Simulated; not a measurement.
# HOMn4, PBE: a self-consistent calculation at fixed positions

Program: an electronic-structure code (development build), plane waves with its own PAW datasets. The cell is a known structure type with other elements put in, then strained and with its atoms displaced. It was generated, and needn't be a real material.

## Input

Lengths are in Å, energies in eV and positions fractional. Keys for the starting density, mixing and convergence are left out.

```yaml
crystal:
  lattice:
    - [0.027708, -0.018535, 3.306483]
    - [3.624693, -3.466318, 1.702321]
    - [3.487172, 3.356505, -1.643506]
  atoms:
    - { symbol: H, position: [0.010359, 0.980877, 0.014394] }
    - { symbol: O, position: [0.55534, 0.98497, 0.00898] }
    - { symbol: Mn, position: [0.311458, 0.82604, 0.310858], spin: 4.5, spin_axis: [-0.13752, -0.86902, -0.47527] }
    - { symbol: Mn, position: [0.158503, 0.641428, 0.815723], spin: 4.5, spin_axis: [-0.4282, -0.6252, 0.65251] }
    - { symbol: Mn, position: [0.77633, 0.190182, 0.721635], spin: 4.5, spin_axis: [0.45387, -0.82749, 0.33056] }
    - { symbol: Mn, position: [0.066009, 0.322107, 0.184145], spin: 4.5, spin_axis: [0.29486, -0.4373, 0.8496] }
kpoints:
  mp_grid: { grid: [6, 4, 4], shift: [0.5, 0.0, 0.0] }
magnetization:
  noncollinear: true
  spin_orbit: false
scf:
  occupations: { method: gaussian, width: 0.2759 }
hamiltonian:
  pseudopotentials: { kind: paw }
  xc: pbe
basis:
  ecutwfc: 420
```

## Result

- Free energy: -16172.8311 eV per cell, -2695.4719 eV per atom (its zero depends on the PAW datasets)
- Energy extrapolated to zero smearing: -16172.7340 eV per cell
- Valence electrons: 67
- k-points at the start of the run: 96
- Spin: spinor wavefunctions
- Total spin moment of the cell: about (0.5, -0.2, -0.5) μB

Electrons near each atom are the smooth valence density's integral over a sphere (radii in Å: H 0.66, O 0.95, Mn 1.40). The spheres may overlap, only waves up to 11 Å⁻¹ are summed, and the values aren't ionic charges. The spin moments are the program's own, under a smooth weight round each atom that overlaps its neighbours', so an atom can show some of a neighbour's spin and they needn't add up to the total.

| Atom | Electrons | Spin moment (x, y, z), μB |
|---|---|---|
| H 1 | 0.76 | 0.20, -0.23, -0.48 |
| O 2 | 5.52 | 0.05, -0.03, -0.08 |
| Mn 3 | 14.24 | 1.19, -1.29, -2.78 |
| Mn 4 | 14.08 | -2.50, 0.69, 2.25 |
| Mn 5 | 14.23 | 1.08, -1.32, -2.78 |
| Mn 6 | 14.18 | 0.65, 1.69, 2.81 |

Long-wave Fourier components of the smooth valence density, as its integral over the cell times exp(-iG·r), in electrons:

| h k l | d, Å | Re | Im |
|---|---|---|---|
| 0 1 0 | 4.993 | 2.99 | -1.54 |
| 0 0 1 | 4.839 | 9.35 | 0.35 |
| 0 1 1 | 3.554 | 0.24 | -5.04 |
| 0 1 -1 | 3.401 | -4.42 | 1.16 |
| 1 1 0 | 3.017 | 8.58 | -1.47 |
| 1 1 -1 | 2.986 | 14.7 | -9.09 |
| 1 0 -1 | 2.979 | 18.4 | -3.87 |
| 1 0 0 | 2.961 | 9.33 | -10.7 |
| 0 2 0 | 2.497 | -15.0 | 0.35 |
| 0 0 2 | 2.420 | -22.5 | 2.53 |
| 1 2 0 | 2.319 | -0.14 | 0.65 |
| 1 2 -1 | 2.283 | -30.0 | 11.4 |
| 1 1 1 | 2.276 | -27.9 | 15.4 |
| 1 -1 -1 | 2.274 | -3.80 | 11.3 |

This state isn't known to be the ground state.
